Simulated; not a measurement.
# NaO3Fe2, HSE06: a self-consistent calculation at fixed positions

Program: an electronic-structure code (development build), plane waves with its own PAW datasets. The cell is strained, with displaced atoms. It was generated, and needn't be a real material.

## Input

Lengths are in Å, energies in eV and positions fractional. Keys for the starting density, mixing and convergence are left out.

```yaml
crystal:
  lattice:
    - [3.050216, 0.04786, 0.072935]
    - [-1.48366, 2.530343, -0.024589]
    - [0.186178, 0.035012, 7.567074]
  atoms:
    - { symbol: Na, position: [0.001876, 0.986267, 0.503051], spin: 0.0 }
    - { symbol: O, position: [0.332852, 0.660761, 0.666891], spin: 0.0 }
    - { symbol: O, position: [0.646909, 0.31514, 0.332057], spin: 0.0 }
    - { symbol: O, position: [0.998634, 0.985394, 0.005318], spin: 0.0 }
    - { symbol: Fe, position: [0.339786, 0.690747, 0.170165], spin: -4.0 }
    - { symbol: Fe, position: [0.679588, 0.341118, 0.831995], spin: 4.0 }
kpoints:
  mp_grid: { grid: [7, 7, 3], shift: [0, 0, 0] }
magnetization:
  spin_polarized: true
scf:
  occupations: { method: cold, width: 0.2433 }
hamiltonian:
  pseudopotentials: { kind: paw }
  xc: hse06
basis:
  ecutwfc: 420
```

## Result

- Free energy: -12147.2102 eV per cell, -2024.5350 eV per atom (its zero depends on the PAW datasets)
- Energy extrapolated to zero smearing: -12147.2103 eV per cell
- Valence electrons: 59
- k-points at the start of the run: 74
- Spin: collinear
- Total spin moment of the cell: about -0.1 μB

Electrons near each atom are the smooth valence density's integral over a sphere (radii in Å: Na 1.40, O 0.95, Fe 1.40). The spheres may overlap, only waves up to 11 Å⁻¹ are summed, and the values aren't ionic charges. The spin moments are the program's own, from other spheres that don't overlap.

| Atom | Electrons | Spin moment, μB |
|---|---|---|
| Na 1 | 9.10 | 0.00 |
| O 2 | 5.71 | 0.30 |
| O 3 | 5.72 | -0.32 |
| O 4 | 5.77 | -0.02 |
| Fe 5 | 15.46 | -3.75 |
| Fe 6 | 15.36 | 3.74 |

Long-wave Fourier components of the smooth valence density, as its integral over the cell times exp(-iG·r), in electrons:

| h k l | d, Å | Re | Im |
|---|---|---|---|
| 0 0 1 | 7.560 | 5.97 | -0.13 |
| 0 0 2 | 3.780 | -6.06 | -0.47 |
| 1 0 0 | 2.653 | -4.17 | 0.31 |
| 1 -1 0 | 2.581 | -5.14 | -1.36 |
| 0 1 0 | 2.553 | -2.77 | 1.54 |
| 1 0 1 | 2.541 | -14.5 | 2.01 |
| 0 0 3 | 2.520 | -14.5 | 0.44 |
| 1 -1 1 | 2.470 | 2.62 | 0.58 |
| 1 0 -1 | 2.468 | 4.83 | -0.65 |
| 0 1 1 | 2.425 | 4.48 | -1.68 |
| 1 -1 -1 | 2.415 | -14.2 | -0.73 |
| 0 1 -1 | 2.413 | -14.2 | 2.23 |
| 1 0 2 | 2.221 | -2.82 | -0.05 |
| 1 -1 2 | 2.169 | 33.6 | -0.84 |

This state isn't known to be the ground state. A hybrid can settle in a wrong state on a partly filled d or f shell, so these values are doubtful.
